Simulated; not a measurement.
# B2Co2Sm, PBE: a self-consistent calculation at fixed positions

Program: an electronic-structure code (development build), plane waves with its own PAW datasets. The cell matches entry 1511005 of the Crystallography Open Database, at 0.982 times its volume per atom.

## Input

Lengths are in Å, energies in eV and positions fractional. Keys for the starting density, mixing and convergence are left out.

```yaml
crystal:
  lattice:
    - [0.0, 3.632552, 0.0]
    - [3.632552, 0.0, 0.0]
    - [1.816276, 1.816276, -4.937488]
  atoms:
    - { symbol: B, position: [0.375, 0.375, 0.25] }
    - { symbol: B, position: [0.625, 0.625, 0.75] }
    - { symbol: Co, position: [0.75, 0.25, 0.5] }
    - { symbol: Co, position: [0.25, 0.75, 0.5] }
    - { symbol: Sm, position: [0.0, 0.0, 0.0] }
kpoints:
  mp_grid: { grid: [5, 5, 4], shift: [0.5, 0.5, 0.0] }
magnetization:
  spin_polarized: false
scf:
  occupations: { method: fermi_dirac }
  lower_state_search: "off"
hamiltonian:
  pseudopotentials: { kind: paw }
  xc: pbe
basis:
  ecutwfc: 420
```

## Result

- Free energy: -18805.8339 eV per cell, -3761.1668 eV per atom (its zero depends on the PAW datasets)
- Energy extrapolated to zero smearing: -18805.4379 eV per cell
- Valence electrons: 56
- k-points at the start of the run: 33
- Spin: not polarised

Electrons near each atom are the smooth valence density's integral over a sphere (radii in Å: B 1.15, Co 1.39, Sm 1.40). The spheres may overlap, only waves up to 11 Å⁻¹ are summed, and the values aren't ionic charges.

| Atom | Electrons |
|---|---|
| B 1 | 2.67 |
| B 2 | 2.67 |
| Co 3 | 16.97 |
| Co 4 | 16.97 |
| Sm 5 | 13.82 |

Long-wave Fourier components of the smooth valence density, as its integral over the cell times exp(-iG·r), in electrons:

| h k l | d, Å | Re | Im |
|---|---|---|---|
| 0 0 1 | 4.938 | -17.8 | 0.00 |
| 0 1 0 | 3.409 | 7.41 | 0.00 |
| 0 1 1 | 3.409 | 7.41 | 0.00 |
| 1 0 0 | 3.409 | 7.41 | 0.00 |
| 1 0 1 | 3.409 | 7.41 | 0.00 |
| 1 1 1 | 2.569 | -13.7 | 0.00 |
| 1 -1 0 | 2.569 | -13.7 | 0.00 |
| 0 0 2 | 2.469 | 27.3 | 0.00 |
| 0 1 2 | 2.439 | 8.07 | 0.00 |
| 0 1 -1 | 2.439 | 8.07 | 0.00 |
| 1 0 2 | 2.439 | 8.07 | 0.00 |
| 1 0 -1 | 2.439 | 8.07 | 0.00 |
| 1 1 0 | 2.279 | 27.4 | 0.00 |
| 1 1 2 | 2.279 | 27.4 | 0.00 |

This state isn't known to be the ground state.
